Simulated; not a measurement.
# Cu2Yb2As4, PBE: a self-consistent calculation at fixed positions

Program: an electronic-structure code (development build), plane waves with its own PAW datasets. The cell is disordered. It was generated, and needn't be a real material.

## Input

Lengths are in Å, energies in eV and positions fractional. Keys for the starting density, mixing and convergence are left out.

```yaml
crystal:
  lattice:
    - [5.048828, 1.228937, -0.265542]
    - [-0.101797, 5.300374, 0.064081]
    - [1.13581, -0.375943, 5.583975]
  atoms:
    - { symbol: Cu, position: [0.082361, 0.562199, 0.107926] }
    - { symbol: Cu, position: [0.271551, 0.713583, 0.714827] }
    - { symbol: Yb, position: [0.792119, 0.128367, 0.133569] }
    - { symbol: Yb, position: [0.192847, 0.209234, 0.507465] }
    - { symbol: As, position: [0.476602, 0.629988, 0.289981] }
    - { symbol: As, position: [0.685667, 0.685513, 0.899371] }
    - { symbol: As, position: [0.853844, 0.845912, 0.536727] }
    - { symbol: As, position: [0.648806, 0.286953, 0.69454] }
kpoints:
  mp_grid: { grid: [4, 4, 3], shift: [0.0, 0.0, 0.5] }
magnetization:
  spin_polarized: false
scf:
  occupations: { method: fermi_dirac }
  lower_state_search: "off"
hamiltonian:
  pseudopotentials: { kind: paw }
  xc: pbe
basis:
  ecutwfc: 420
```

## Result

- Free energy: -60265.0539 eV per cell, -7533.1317 eV per atom (its zero depends on the PAW datasets)
- Energy extrapolated to zero smearing: -60264.9462 eV per cell
- Valence electrons: 146
- k-points at the start of the run: 26
- Spin: not polarised

Electrons near each atom are the smooth valence density's integral over a sphere (radii in Å: Cu 1.40, Yb 1.40, As 1.40). The spheres may overlap, only waves up to 11 Å⁻¹ are summed, and the values aren't ionic charges.

| Atom | Electrons |
|---|---|
| Cu 1 | 18.53 |
| Cu 2 | 18.66 |
| Yb 3 | 22.15 |
| Yb 4 | 22.15 |
| As 5 | 14.19 |
| As 6 | 14.41 |
| As 7 | 14.29 |
| As 8 | 14.36 |

Long-wave Fourier components of the smooth valence density, as its integral over the cell times exp(-iG·r), in electrons:

| h k l | d, Å | Re | Im |
|---|---|---|---|
| 0 0 1 | 5.642 | -7.19 | 1.79 |
| 0 1 0 | 5.155 | -9.88 | 7.72 |
| 1 0 0 | 5.026 | 7.62 | 5.46 |
| 1 1 0 | 4.092 | 15.8 | 12.5 |
| 1 0 1 | 4.054 | 8.68 | 13.3 |
| 0 1 -1 | 3.985 | -3.88 | 11.2 |
| 0 1 1 | 3.649 | -23.8 | 11.6 |
| 1 0 -1 | 3.511 | -3.23 | 32.9 |
| 1 1 1 | 3.389 | 10.2 | 13.4 |
| 1 -1 0 | 3.250 | -0.57 | 23.8 |
| 1 1 -1 | 3.241 | 0.80 | 4.07 |
| 1 -1 1 | 3.017 | -9.31 | 8.47 |
| 0 0 2 | 2.821 | 0.09 | -33.7 |
| 1 -1 -1 | 2.651 | -48.9 | 8.96 |

This state isn't known to be the ground state.
